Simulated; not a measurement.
# HfCo2Sn, PBE with spin-orbit coupling: a self-consistent calculation at fixed positions

Program: an electronic-structure code (development build), plane waves with its own PAW datasets. The cell is a known structure type with other elements put in, at an estimated volume. It was generated, and needn't be a real material.

## Input

Lengths are in Å, energies in eV and positions fractional. Keys for the starting density, mixing and convergence are left out.

```yaml
crystal:
  lattice:
    - [0.0, 3.12282457, 3.12282457]
    - [3.12282457, 0.0, 3.12282457]
    - [3.12282457, 3.12282457, 0.0]
  atoms:
    - { symbol: Hf, position: [0.5, 0.5, 0.5] }
    - { symbol: Co, position: [0.25, 0.25, 0.25], spin: 3, spin_axis: [0.70711, 0.70711, 0.0] }
    - { symbol: Co, position: [0.75, 0.75, 0.75], spin: 3, spin_axis: [0.70711, 0.70711, 0.0] }
    - { symbol: Sn, position: [0.0, 0.0, 0.0] }
kpoints:
  mp_grid: { grid: [5, 5, 5], shift: [0.0, 0.0, 0.0] }
magnetization:
  noncollinear: true
  spin_orbit: true
scf:
  occupations: { method: fermi_dirac, width: 0.0216 }
hamiltonian:
  pseudopotentials: { kind: paw_fr }
  xc: pbe
basis:
  ecutwfc: 420
```

## Result

- Free energy: -32020.6832 eV per cell, -8005.1708 eV per atom (its zero depends on the PAW datasets)
- Energy extrapolated to zero smearing: -32020.6824 eV per cell
- Valence electrons: 74
- k-points at the start of the run: 27
- Spin: spinor wavefunctions
- Total spin moment of the cell: about (1.4, 1.4, 0.0) μB

Electrons near each atom are the smooth valence density's integral over a sphere (radii in Å: Hf 1.40, Co 1.39, Sn 1.40). The spheres may overlap, only waves up to 11 Å⁻¹ are summed, and the values aren't ionic charges. The spin moments are the program's own, under a smooth weight round each atom that overlaps its neighbours', so an atom can show some of a neighbour's spin and they needn't add up to the total.

| Atom | Electrons | Spin moment (x, y, z), μB |
|---|---|---|
| Hf 1 | 24.06 | -0.04, -0.04, 0.00 |
| Co 2 | 16.83 | 0.72, 0.72, 0.00 |
| Co 3 | 16.83 | 0.72, 0.72, 0.00 |
| Sn 4 | 12.44 | 0.01, 0.01, 0.00 |

Long-wave Fourier components of the smooth valence density, as its integral over the cell times exp(-iG·r), in electrons:

| h k l | d, Å | Re | Im |
|---|---|---|---|
| 0 1 0 | 3.606 | -9.96 | 0.00 |
| 1 0 0 | 3.606 | -9.96 | 0.00 |
| 0 0 1 | 3.606 | -9.96 | 0.00 |
| 1 1 1 | 3.606 | -9.96 | 0.00 |
| 0 1 1 | 3.123 | 0.50 | 0.00 |
| 1 0 1 | 3.123 | 0.50 | 0.00 |
| 1 1 0 | 3.123 | 0.50 | 0.00 |
| 1 -1 0 | 2.208 | 40.1 | 0.00 |
| 0 1 -1 | 2.208 | 40.1 | 0.00 |
| 1 0 -1 | 2.208 | 40.1 | 0.00 |
| 1 2 1 | 2.208 | 40.1 | 0.00 |
| 2 1 1 | 2.208 | 40.1 | 0.00 |
| 1 1 2 | 2.208 | 40.1 | 0.00 |
| 0 2 1 | 1.883 | -6.45 | 0.00 |

This state isn't known to be the ground state.
